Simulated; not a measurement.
# Cs2Ni2I5V, PBE: a self-consistent calculation at fixed positions

Program: an electronic-structure code (development build), plane waves with its own PAW datasets. The cell is a crystal's, with a point defect. It was generated, and needn't be a real material.

## Input

Lengths are in Å, energies in eV and positions fractional. Keys for the starting density, mixing and convergence are left out.

```yaml
crystal:
  lattice:
    - [7.493042, -0.211236, 0.021713]
    - [-3.929457, 6.539411, 0.031336]
    - [0.01819, 0.040814, 6.554893]
  atoms:
    - { symbol: Cs, position: [0.334335, 0.669597, 0.745438] }
    - { symbol: Cs, position: [0.671395, 0.329635, 0.253176] }
    - { symbol: Ni, position: [0.98796, 0.003236, 0.001122] }
    - { symbol: Ni, position: [0.019129, 0.009007, 0.499612] }
    - { symbol: I, position: [0.161054, 0.32208, 0.251558] }
    - { symbol: V, position: [0.842538, 0.159468, 0.749732] }
    - { symbol: I, position: [0.690464, 0.842008, 0.261426] }
    - { symbol: I, position: [0.829123, 0.680603, 0.74688] }
    - { symbol: I, position: [0.148367, 0.841936, 0.248131] }
    - { symbol: I, position: [0.326512, 0.148004, 0.752694] }
kpoints:
  mp_grid: { grid: [3, 3, 3], shift: [0.0, 0.0, 0.5] }
magnetization:
  spin_polarized: false
scf:
  occupations: { method: fermi_dirac }
  lower_state_search: "off"
hamiltonian:
  pseudopotentials: { kind: paw }
  xc: pbe
basis:
  ecutwfc: 420
```

## Result

- Free energy: -63498.0130 eV per cell, -6349.8013 eV per atom (its zero depends on the PAW datasets)
- Energy extrapolated to zero smearing: -63497.7352 eV per cell
- Valence electrons: 152
- k-points at the start of the run: 14
- Spin: not polarised

Electrons near each atom are the smooth valence density's integral over a sphere (radii in Å: Cs 1.40, Ni 1.38, I 1.40, V 1.40). The spheres may overlap, only waves up to 11 Å⁻¹ are summed, and the values aren't ionic charges.

| Atom | Electrons |
|---|---|
| Cs 1 | 6.70 |
| Cs 2 | 6.71 |
| Ni 3 | 17.61 |
| Ni 4 | 17.67 |
| I 5 | 15.16 |
| V 6 | 11.63 |
| I 7 | 15.17 |
| I 8 | 15.14 |
| I 9 | 15.22 |
| I 10 | 15.16 |

Long-wave Fourier components of the smooth valence density, as its integral over the cell times exp(-iG·r), in electrons:

| h k l | d, Å | Re | Im |
|---|---|---|---|
| 1 -1 0 | 6.633 | 48.6 | -3.53 |
| 0 0 1 | 6.554 | -1.44 | -3.63 |
| 0 1 0 | 6.426 | 45.6 | 2.25 |
| 1 0 0 | 6.314 | 44.5 | -1.95 |
| 1 -1 -1 | 4.665 | -14.3 | 1.91 |
| 1 -1 1 | 4.659 | 13.0 | 0.97 |
| 0 1 1 | 4.619 | 8.24 | -1.35 |
| 1 0 1 | 4.574 | -8.50 | -2.74 |
| 0 1 -1 | 4.559 | -8.23 | 0.49 |
| 1 0 -1 | 4.521 | 9.18 | 6.29 |
| 1 -2 0 | 3.812 | 17.3 | -3.49 |
| 2 -1 0 | 3.742 | 17.1 | 2.85 |
| 1 1 0 | 3.630 | 11.9 | -1.33 |
| 2 -2 0 | 3.316 | -7.94 | 2.94 |

This state isn't known to be the ground state.
